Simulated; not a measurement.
# Sm2Ni4Si4, PBE: a self-consistent calculation at fixed positions

Program: an electronic-structure code (development build), plane waves with its own PAW datasets. The cell is strained, with displaced atoms. It was generated, and needn't be a real material.

## Input

Lengths are in Å, energies in eV and positions fractional. Keys for the starting density, mixing and convergence are left out.

```yaml
crystal:
  lattice:
    - [-1.985031, 6.361329, 5.041899]
    - [3.990285, 0.009297, -0.0032]
    - [2.003624, 2.026047, -4.915949]
  atoms:
    - { symbol: Sm, position: [0.987891, 0.997467, 0.998963] }
    - { symbol: Sm, position: [0.510894, 0.031915, 0.504897] }
    - { symbol: Ni, position: [0.370028, 0.246121, 0.865031] }
    - { symbol: Ni, position: [0.887013, 0.248755, 0.391581] }
    - { symbol: Ni, position: [0.147707, 0.761652, 0.65591] }
    - { symbol: Ni, position: [0.613825, 0.741131, 0.169354] }
    - { symbol: Si, position: [0.185275, 0.399605, 0.500344] }
    - { symbol: Si, position: [0.685183, 0.349646, 0.976726] }
    - { symbol: Si, position: [0.323444, 0.612795, 0.058567] }
    - { symbol: Si, position: [0.82863, 0.635286, 0.544081] }
kpoints:
  mp_grid: { grid: [3, 5, 4], shift: [0.0, 0.5, 0.5] }
magnetization:
  spin_polarized: false
scf:
  occupations: { method: fermi_dirac }
  lower_state_search: "off"
hamiltonian:
  pseudopotentials: { kind: paw }
  xc: pbe
basis:
  ecutwfc: 420
```

## Result

- Free energy: -42388.8679 eV per cell, -4238.8868 eV per atom (its zero depends on the PAW datasets)
- Energy extrapolated to zero smearing: -42388.0162 eV per cell
- Valence electrons: 120
- k-points at the start of the run: 30
- Spin: not polarised

Electrons near each atom are the smooth valence density's integral over a sphere (radii in Å: Sm 1.40, Ni 1.38, Si 1.40). The spheres may overlap, only waves up to 11 Å⁻¹ are summed, and the values aren't ionic charges.

| Atom | Electrons |
|---|---|
| Sm 1 | 13.66 |
| Sm 2 | 13.67 |
| Ni 3 | 18.01 |
| Ni 4 | 17.98 |
| Ni 5 | 18.08 |
| Ni 6 | 17.96 |
| Si 7 | 3.92 |
| Si 8 | 3.44 |
| Si 9 | 3.63 |
| Si 10 | 3.62 |

Long-wave Fourier components of the smooth valence density, as its integral over the cell times exp(-iG·r), in electrons:

| h k l | d, Å | Re | Im |
|---|---|---|---|
| 1 0 0 | 7.805 | -1.33 | -1.79 |
| 0 0 1 | 5.108 | -3.16 | 1.87 |
| 1 0 -1 | 4.944 | -41.3 | -6.14 |
| 2 0 0 | 3.902 | 15.6 | 1.09 |
| 1 0 1 | 3.818 | 23.6 | -0.32 |
| 1 -1 -1 | 3.703 | 10.4 | 1.30 |
| 0 1 0 | 3.698 | 16.3 | -1.97 |
| 2 0 -1 | 3.620 | 3.50 | 9.14 |
| 0 1 1 | 3.544 | 2.36 | 4.47 |
| 1 -1 0 | 3.530 | -0.11 | 1.35 |
| 1 1 0 | 3.181 | 2.37 | -0.88 |
| 2 -1 -1 | 3.177 | 4.00 | -3.65 |
| 1 1 1 | 2.897 | -32.2 | 5.88 |
| 2 -1 0 | 2.884 | -32.8 | 4.66 |

This state isn't known to be the ground state.
